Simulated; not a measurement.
# Pt4Gd2, PBE: a self-consistent calculation at fixed positions

Program: an electronic-structure code (development build), plane waves with its own PAW datasets. The cell is a slab in vacuum. It was generated, and needn't be a real material.

## Input

Lengths are in Å, energies in eV and positions fractional. Keys for the starting density, mixing and convergence are left out.

```yaml
crystal:
  lattice:
    - [5.318862, 0.0, 0.0]
    - [-2.521489, -4.691768, 0.0]
    - [0.0, 0.0, 19.94927482]
  atoms:
    - { symbol: Pt, position: [0.585362, 0.895217, 0.57344549], spin: 0.0 }
    - { symbol: Pt, position: [0.254665, 0.730852, 0.4592319], spin: 0.0 }
    - { symbol: Pt, position: [0.080654, 0.913472, 0.5655492], spin: 0.0 }
    - { symbol: Pt, position: [0.086904, 0.391323, 0.57391935], spin: 0.0 }
    - { symbol: Gd, position: [0.9284, 0.05487, 0.42608065], spin: 7.0 }
    - { symbol: Gd, position: [0.612937, 0.402764, 0.49322603], spin: -7.0 }
kpoints:
  mp_grid: { grid: [4, 4, 1], shift: [0.0, 0.5, 0.0] }
magnetization:
  spin_polarized: true
scf:
  occupations: { method: fermi_dirac, width: 0.0223 }
hamiltonian:
  pseudopotentials: { kind: paw }
  xc: pbe
efield:
  axis: 3
  dipole_correction: true
basis:
  ecutwfc: 420
```

## Result

- Free energy: -68757.9209 eV per cell, -11459.6535 eV per atom (its zero depends on the PAW datasets)
- Energy extrapolated to zero smearing: -68757.9159 eV per cell
- Valence electrons: 108
- k-points at the start of the run: 8
- Spin: collinear
- Total spin moment of the cell: about -0.2 μB

Electrons near each atom are the smooth valence density's integral over a sphere (radii in Å: Pt 1.40, Gd 1.40). The spheres may overlap, only waves up to 11 Å⁻¹ are summed, and the values aren't ionic charges. The spin moments are the program's own, from other spheres that don't overlap.

| Atom | Electrons | Spin moment, μB |
|---|---|---|
| Pt 1 | 16.95 | 0.00 |
| Pt 2 | 16.92 | -0.03 |
| Pt 3 | 17.05 | -0.01 |
| Pt 4 | 16.96 | 0.00 |
| Gd 5 | 15.65 | 6.82 |
| Gd 6 | 15.71 | -6.93 |

Long-wave Fourier components of the smooth valence density, as the integral over the cell of the density times exp(-iG·r), in electrons:

| h k l | d, Å | Re | Im |
|---|---|---|---|
| 0 0 1 | 19.949 | -98.8 | 9.87 |
| 0 0 2 | 9.975 | 74.1 | -16.6 |
| 0 0 3 | 6.650 | -41.1 | 18.3 |
| 0 0 4 | 4.987 | 8.52 | -14.5 |
| 0 1 0 | 4.692 | 12.4 | 9.19 |
| 1 0 0 | 4.685 | 14.0 | -6.79 |
| 1 -1 0 | 4.569 | -4.38 | 13.0 |
| 0 1 1 | 4.567 | -11.5 | -8.25 |
| 0 1 -1 | 4.567 | -8.58 | -8.73 |
| 1 0 1 | 4.561 | -9.51 | 6.37 |
| 1 0 -1 | 4.561 | -13.7 | 6.09 |
| 1 -1 1 | 4.453 | 1.69 | -12.3 |
| 1 -1 -1 | 4.453 | 7.01 | -7.75 |
| 0 1 2 | 4.246 | 5.81 | 5.80 |

This state isn't known to be the ground state.
